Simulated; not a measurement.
# Eu2As2O8, PBE: a self-consistent calculation at fixed positions

Program: an electronic-structure code (development build), plane waves with its own PAW datasets. The cell matches entry 8103016 of the Crystallography Open Database, at 1.023 times its volume per atom.

## Input

Lengths are in Å, energies in eV and positions fractional. Keys for the starting density, mixing and convergence are left out.

```yaml
crystal:
  lattice:
    - [-3.608142, 3.608142, 3.211794]
    - [3.608142, -3.608142, 3.211794]
    - [3.608142, 3.608142, -3.211794]
  atoms:
    - { symbol: Eu, position: [0.875, 0.125, 0.75] }
    - { symbol: Eu, position: [0.125, 0.875, 0.25] }
    - { symbol: As, position: [0.625, 0.375, 0.25] }
    - { symbol: As, position: [0.375, 0.625, 0.75] }
    - { symbol: O, position: [0.27532, 0.20504, 0.07028] }
    - { symbol: O, position: [0.20504, 0.63476, 0.92972] }
    - { symbol: O, position: [0.63476, 0.20504, 0.42972] }
    - { symbol: O, position: [0.20504, 0.27532, 0.57028] }
    - { symbol: O, position: [0.72468, 0.79496, 0.92972] }
    - { symbol: O, position: [0.79496, 0.72468, 0.42972] }
    - { symbol: O, position: [0.36524, 0.79496, 0.57028] }
    - { symbol: O, position: [0.79496, 0.36524, 0.07028] }
kpoints:
  mp_grid: { grid: [4, 4, 4], shift: [0.0, 0.0, 0.0] }
magnetization:
  spin_polarized: false
scf:
  occupations: { method: fermi_dirac }
  lower_state_search: "off"
hamiltonian:
  pseudopotentials: { kind: paw }
  xc: pbe
basis:
  ecutwfc: 420
```

## Result

- Free energy: -31778.0892 eV per cell, -2648.1741 eV per atom (its zero depends on the PAW datasets)
- Energy extrapolated to zero smearing: -31777.2489 eV per cell
- Valence electrons: 112
- k-points at the start of the run: 13
- Spin: not polarised

Electrons near each atom are the smooth valence density's integral over a sphere (radii in Å: Eu 1.40, As 1.40, O 0.95). The spheres may overlap, only waves up to 11 Å⁻¹ are summed, and the values aren't ionic charges.

| Atom | Electrons |
|---|---|
| Eu 1 | 14.65 |
| Eu 2 | 14.65 |
| As 3 | 16.73 |
| As 4 | 16.73 |
| O 5 | 5.78 |
| O 6 | 5.78 |
| O 7 | 5.78 |
| O 8 | 5.78 |
| O 9 | 5.78 |
| O 10 | 5.78 |
| O 11 | 5.78 |
| O 12 | 5.78 |

Long-wave Fourier components of the smooth valence density, as its integral over the cell times exp(-iG·r), in electrons:

| h k l | d, Å | Re | Im |
|---|---|---|---|
| 0 1 0 | 4.798 | -1.79 | 0.00 |
| 0 1 -1 | 4.798 | 1.79 | 0.00 |
| 1 0 0 | 4.798 | -1.79 | 0.00 |
| 1 0 -1 | 4.798 | -1.79 | 0.00 |
| 1 -1 1 | 3.608 | -50.9 | 0.00 |
| 1 -1 -1 | 3.608 | 50.9 | 0.00 |
| 0 1 1 | 2.884 | -10.7 | 0.00 |
| 0 1 -2 | 2.884 | 10.7 | 0.00 |
| 1 0 1 | 2.884 | 10.7 | 0.00 |
| 1 0 -2 | 2.884 | 10.7 | 0.00 |
| 1 -2 0 | 2.884 | 10.7 | 0.00 |
| 1 -2 1 | 2.884 | 10.7 | 0.00 |
| 2 -1 0 | 2.884 | 10.7 | 0.00 |
| 2 -1 -1 | 2.884 | -10.7 | 0.00 |

This state isn't known to be the ground state.
